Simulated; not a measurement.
# Tl3AsS3, HSE06: a self-consistent calculation at fixed positions

Program: an electronic-structure code (development build), plane waves with its own PAW datasets. The cell is strained, with displaced atoms. It was generated, and needn't be a real material.

## Input

Lengths are in Å, energies in eV and positions fractional. Keys for the starting density, mixing and convergence are left out.

```yaml
crystal:
  lattice:
    - [5.829475, -0.096623, 0.018465]
    - [-1.687041, 5.697824, -0.098218]
    - [-1.542665, -2.194489, 5.315182]
  atoms:
    - { symbol: Tl, position: [0.001111, 0.998382, 0.630849] }
    - { symbol: Tl, position: [0.583781, 0.973854, 0.972416] }
    - { symbol: Tl, position: [0.004101, 0.600331, 0.006207] }
    - { symbol: As, position: [0.461221, 0.449242, 0.46766] }
    - { symbol: S, position: [0.408396, 0.421703, 0.047616] }
    - { symbol: S, position: [0.063438, 0.436271, 0.430402] }
    - { symbol: S, position: [0.450756, 0.059242, 0.443732] }
kpoints:
  mp_grid: { grid: [2, 2, 2], shift: [0, 0, 0] }
magnetization:
  spin_polarized: false
scf:
  occupations: { method: gaussian, width: 0.1153 }
hamiltonian:
  pseudopotentials: { kind: paw }
  xc: hse06
basis:
  ecutwfc: 420
```

## Result

The hybrid ran on the mesh above. Its free energy and density were then corrected to a 4×4×4 mesh, by adding the change that a PBE run showed between the two meshes.

- Free energy: -41909.5802 eV per cell, -5987.0829 eV per atom (its zero depends on the PAW datasets)
- Valence electrons: 72
- k-points at the start of the run: 8
- Spin: not polarised

Electrons near each atom are the smooth valence density's integral over a sphere (radii in Å: Tl 1.40, As 1.40, S 1.32). The spheres may overlap, only waves up to 11 Å⁻¹ are summed, and the values aren't ionic charges.

| Atom | Electrons |
|---|---|
| Tl 1 | 11.20 |
| Tl 2 | 11.17 |
| Tl 3 | 11.20 |
| As 4 | 14.07 |
| S 5 | 5.29 |
| S 6 | 5.32 |
| S 7 | 5.31 |

Long-wave Fourier components of the smooth valence density, as its integral over the cell times exp(-iG·r), in electrons:

| h k l | d, Å | Re | Im |
|---|---|---|---|
| 0 0 1 | 5.283 | -3.29 | 1.40 |
| 0 1 0 | 5.196 | -4.12 | -1.80 |
| 1 0 0 | 5.165 | -4.77 | -3.92 |
| 0 1 -1 | 4.783 | 5.39 | -0.80 |
| 1 -1 0 | 4.743 | 4.48 | 0.29 |
| 1 0 -1 | 4.657 | 6.59 | -0.50 |
| 1 -1 1 | 3.573 | -22.0 | 5.28 |
| 1 -1 -1 | 3.488 | -20.2 | -2.36 |
| 1 1 -1 | 3.449 | -22.1 | -0.46 |
| 1 0 1 | 3.154 | 1.23 | 12.6 |
| 0 1 1 | 3.131 | 1.15 | 18.7 |
| 1 1 0 | 3.092 | -0.94 | 14.8 |
| 0 1 -2 | 2.862 | -11.5 | 6.39 |
| 1 -2 0 | 2.823 | -6.98 | 11.1 |

This state isn't known to be the ground state.
